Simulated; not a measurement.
# Rh4C8Ce4, PBE: a self-consistent calculation at fixed positions

Program: an electronic-structure code (development build), plane waves with its own PAW datasets. The cell matches entry 4002638 of the Crystallography Open Database, at 1.024 times its volume per atom.

## Input

Lengths are in Å, energies in eV and positions fractional. Keys for the starting density, mixing and convergence are left out.

```yaml
crystal:
  lattice:
    - [3.955115, 0.0, 0.0]
    - [0.0, 3.955115, 0.0]
    - [0.0, 0.0, 15.379043]
  atoms:
    - { symbol: Rh, position: [0.148, 0.1533, 0.594] }
    - { symbol: Rh, position: [0.8467, 0.148, 0.344] }
    - { symbol: Rh, position: [0.852, 0.8467, 0.094] }
    - { symbol: Rh, position: [0.1533, 0.852, 0.844] }
    - { symbol: C, position: [0.145, 0.165, 0.4605] }
    - { symbol: C, position: [0.835, 0.145, 0.2105] }
    - { symbol: C, position: [0.855, 0.835, 0.9605] }
    - { symbol: C, position: [0.165, 0.855, 0.7105] }
    - { symbol: C, position: [0.15, 0.647, 0.637] }
    - { symbol: C, position: [0.353, 0.15, 0.387] }
    - { symbol: C, position: [0.85, 0.353, 0.137] }
    - { symbol: C, position: [0.647, 0.85, 0.887] }
    - { symbol: Ce, position: [0.3485, 0.3517, 0.0] }
    - { symbol: Ce, position: [0.6483, 0.3485, 0.75] }
    - { symbol: Ce, position: [0.6515, 0.6483, 0.5] }
    - { symbol: Ce, position: [0.3517, 0.6515, 0.25] }
kpoints:
  mp_grid: { grid: [5, 5, 2], shift: [0.5, 0.5, 0.0] }
magnetization:
  spin_polarized: false
scf:
  occupations: { method: fermi_dirac }
  lower_state_search: "off"
hamiltonian:
  pseudopotentials: { kind: paw }
  xc: pbe
basis:
  ecutwfc: 420
```

## Result

- Free energy: -53926.0640 eV per cell, -3370.3790 eV per atom (its zero depends on the PAW datasets)
- Energy extrapolated to zero smearing: -53925.6117 eV per cell
- Valence electrons: 148
- k-points at the start of the run: 14
- Spin: not polarised

Electrons near each atom are the smooth valence density's integral over a sphere (radii in Å: Rh 1.40, C 1.06, Ce 1.40). The spheres may overlap, only waves up to 11 Å⁻¹ are summed, and the values aren't ionic charges.

| Atom | Electrons |
|---|---|
| Rh 1 | 16.70 |
| Rh 2 | 16.70 |
| Rh 3 | 16.70 |
| Rh 4 | 16.70 |
| C 5 | 4.15 |
| C 6 | 4.15 |
| C 7 | 4.15 |
| C 8 | 4.15 |
| C 9 | 4.14 |
| C 10 | 4.14 |
| C 11 | 4.14 |
| C 12 | 4.14 |
| Ce 13 | 9.30 |
| Ce 14 | 9.30 |
| Ce 15 | 9.30 |
| Ce 16 | 9.30 |

Long-wave Fourier components of the smooth valence density, as the integral over the cell of the density times exp(-iG·r), in electrons:

| h k l | d, Å | Re | Im |
|---|---|---|---|
| 0 1 0 | 3.955 | 20.9 | 0.00 |
| 1 0 0 | 3.955 | 20.9 | 0.00 |
| 0 0 4 | 3.845 | -15.0 | -22.9 |
| 0 1 1 | 3.830 | -6.85 | 22.6 |
| 0 1 -1 | 3.830 | 6.85 | 22.6 |
| 1 0 1 | 3.830 | 22.6 | 6.85 |
| 1 0 -1 | 3.830 | -22.6 | 6.85 |
| 0 1 2 | 3.517 | 0.02 | 6.73 |
| 0 1 -2 | 3.517 | 0.02 | -6.73 |
| 1 0 2 | 3.517 | -0.02 | -6.73 |
| 1 0 -2 | 3.517 | -0.02 | 6.73 |
| 0 1 3 | 3.131 | 0.98 | -22.0 |
| 0 1 -3 | 3.131 | -0.98 | -22.0 |
| 1 0 3 | 3.131 | 22.0 | 0.98 |

This state isn't known to be the ground state. Spin polarisation was switched off, and a magnetic state may lie much lower.
